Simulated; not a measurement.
# Sb2Ru, r2SCAN: a self-consistent calculation at fixed positions

Program: an electronic-structure code (development build), plane waves with its own PAW datasets. The cell is a known structure type with other elements put in, then strained and with its atoms displaced. It was generated, and needn't be a real material.

## Input

Lengths are in Å, energies in eV and positions fractional. Keys for the starting density, mixing and convergence are left out.

```yaml
crystal:
  lattice:
    - [-0.000347, 3.638505, -0.006662]
    - [3.629464, -0.000345, 0.024874]
    - [1.784034, 1.827213, -4.213708]
  atoms:
    - { symbol: Sb, position: [0.306364, 0.334335, 0.336325] }
    - { symbol: Sb, position: [0.692502, 0.641993, 0.669957] }
    - { symbol: Ru, position: [0.005384, 0.011939, 0.977773] }
kpoints:
  mp_grid: { grid: [5, 5, 4], shift: [0.5, 0.0, 0.0] }
magnetization:
  spin_polarized: false
scf:
  occupations: { method: fermi_dirac }
  lower_state_search: "off"
hamiltonian:
  pseudopotentials: { kind: paw }
  xc: r2scan
basis:
  ecutwfc: 500
```

## Result

- Free energy: -18887.0171 eV per cell, -6295.6724 eV per atom (its zero depends on the PAW datasets)
- Energy extrapolated to zero smearing: -18886.9892 eV per cell
- Valence electrons: 46
- k-points at the start of the run: 51
- Spin: not polarised

Electrons near each atom are the smooth valence density's integral over a sphere (radii in Å: Sb 1.40, Ru 1.40). The spheres may overlap, only waves up to 11 Å⁻¹ are summed, and the values aren't ionic charges.

| Atom | Electrons |
|---|---|
| Sb 1 | 13.33 |
| Sb 2 | 13.34 |
| Ru 3 | 15.17 |

Long-wave Fourier components of the smooth valence density, as its integral over the cell times exp(-iG·r), in electrons:

| h k l | d, Å | Re | Im |
|---|---|---|---|
| 0 0 1 | 4.223 | 1.11 | 1.95 |
| 0 1 0 | 3.352 | -0.30 | -1.63 |
| 1 0 1 | 3.346 | -1.67 | 1.34 |
| 1 0 0 | 3.337 | 3.88 | -0.39 |
| 0 1 1 | 3.317 | 2.34 | 0.24 |
| 1 -1 0 | 2.570 | 23.2 | -0.70 |
| 1 1 1 | 2.569 | 23.6 | 1.14 |
| 0 1 -1 | 2.240 | 20.0 | -0.27 |
| 1 0 2 | 2.231 | 19.7 | 1.24 |
| 1 0 -1 | 2.222 | 19.8 | -0.90 |
| 0 1 2 | 2.209 | 19.7 | 1.85 |
| 1 -1 1 | 2.208 | 2.99 | 1.56 |
| 1 1 0 | 2.202 | -0.85 | -1.33 |
| 1 1 2 | 2.188 | 0.99 | 0.93 |

This state isn't known to be the ground state.
